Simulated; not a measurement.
# Cl6Ga2N6, a composed functional: a self-consistent calculation at fixed positions

Program: an electronic-structure code (development build), plane waves with its own PAW datasets. The cell is a known structure type with other elements put in, at an estimated volume. It was generated, and needn't be a real material.

## Input

Lengths are in Å, energies in eV and positions fractional. Keys for the starting density, mixing and convergence are left out.

```yaml
crystal:
  lattice:
    - [7.231288, 0.0, 0.0]
    - [-3.615644, 6.262482, 0.0]
    - [0.0, 0.0, 5.158395]
  atoms:
    - { symbol: Cl, position: [0.35678, 0.28378, 0.25] }
    - { symbol: Cl, position: [0.073, 0.35678, 0.75] }
    - { symbol: Cl, position: [0.71622, 0.073, 0.25] }
    - { symbol: Cl, position: [0.64322, 0.71622, 0.75] }
    - { symbol: Cl, position: [0.927, 0.64322, 0.25] }
    - { symbol: Cl, position: [0.28378, 0.927, 0.75] }
    - { symbol: Ga, position: [0.3333, 0.6667, 0.25] }
    - { symbol: Ga, position: [0.6666, 0.3333, 0.75] }
    - { symbol: "N", position: [0.0922, 0.3988, 0.25] }
    - { symbol: "N", position: [0.6934, 0.0922, 0.75] }
    - { symbol: "N", position: [0.6012, 0.6934, 0.25] }
    - { symbol: "N", position: [0.9078, 0.6012, 0.75] }
    - { symbol: "N", position: [0.3066, 0.9078, 0.25] }
    - { symbol: "N", position: [0.3988, 0.3066, 0.75] }
kpoints:
  mp_grid: { grid: [3, 3, 4], shift: [0.0, 0.0, 0.5] }
magnetization:
  spin_polarized: false
scf:
  occupations: { method: fermi_dirac }
  lower_state_search: "off"
hamiltonian:
  pseudopotentials: { kind: paw }
  xc:
    exchange: { pbe: { weight: 1.0, kappa: 0.527, mu: 0.1924 } }
    correlation: lyp
basis:
  ecutwfc: 420
```

## Result

- Free energy: -16231.8528 eV per cell, -1159.4181 eV per atom (its zero depends on the PAW datasets)
- Energy extrapolated to zero smearing: -16231.6929 eV per cell
- Valence electrons: 98
- k-points at the start of the run: 10
- Spin: not polarised

Electrons near each atom are the smooth valence density's integral over a sphere (radii in Å: Cl 1.28, Ga 1.40, N 1.02). The spheres may overlap, only waves up to 11 Å⁻¹ are summed, and the values aren't ionic charges.

| Atom | Electrons |
|---|---|
| Cl 1 | 5.93 |
| Cl 2 | 5.93 |
| Cl 3 | 5.93 |
| Cl 4 | 5.93 |
| Cl 5 | 5.93 |
| Cl 6 | 5.93 |
| Ga 7 | 13.02 |
| Ga 8 | 13.02 |
| N 9 | 4.41 |
| N 10 | 4.41 |
| N 11 | 4.41 |
| N 12 | 4.41 |
| N 13 | 4.41 |
| N 14 | 4.41 |

Long-wave Fourier components of the smooth valence density, as its integral over the cell times exp(-iG·r), in electrons:

| h k l | d, Å | Re | Im |
|---|---|---|---|
| 0 1 0 | 6.263 | -13.6 | 0.00 |
| 1 0 0 | 6.263 | -13.6 | 0.00 |
| 1 -1 0 | 6.263 | -13.6 | 0.00 |
| 0 1 1 | 3.982 | 18.8 | 0.00 |
| 0 1 -1 | 3.982 | -18.8 | 0.00 |
| 1 0 1 | 3.982 | -18.8 | -0.01 |
| 1 0 -1 | 3.982 | 18.8 | 0.01 |
| 1 -1 1 | 3.982 | 18.8 | 0.01 |
| 1 -1 -1 | 3.982 | -18.8 | -0.01 |
| 1 1 0 | 3.616 | 0.75 | 0.01 |
| 1 -2 0 | 3.616 | 0.75 | 0.01 |
| 2 -1 0 | 3.616 | 0.75 | 0.01 |
| 0 2 0 | 3.131 | -13.4 | 0.00 |
| 2 0 0 | 3.131 | -13.4 | -0.01 |

This state isn't known to be the ground state.
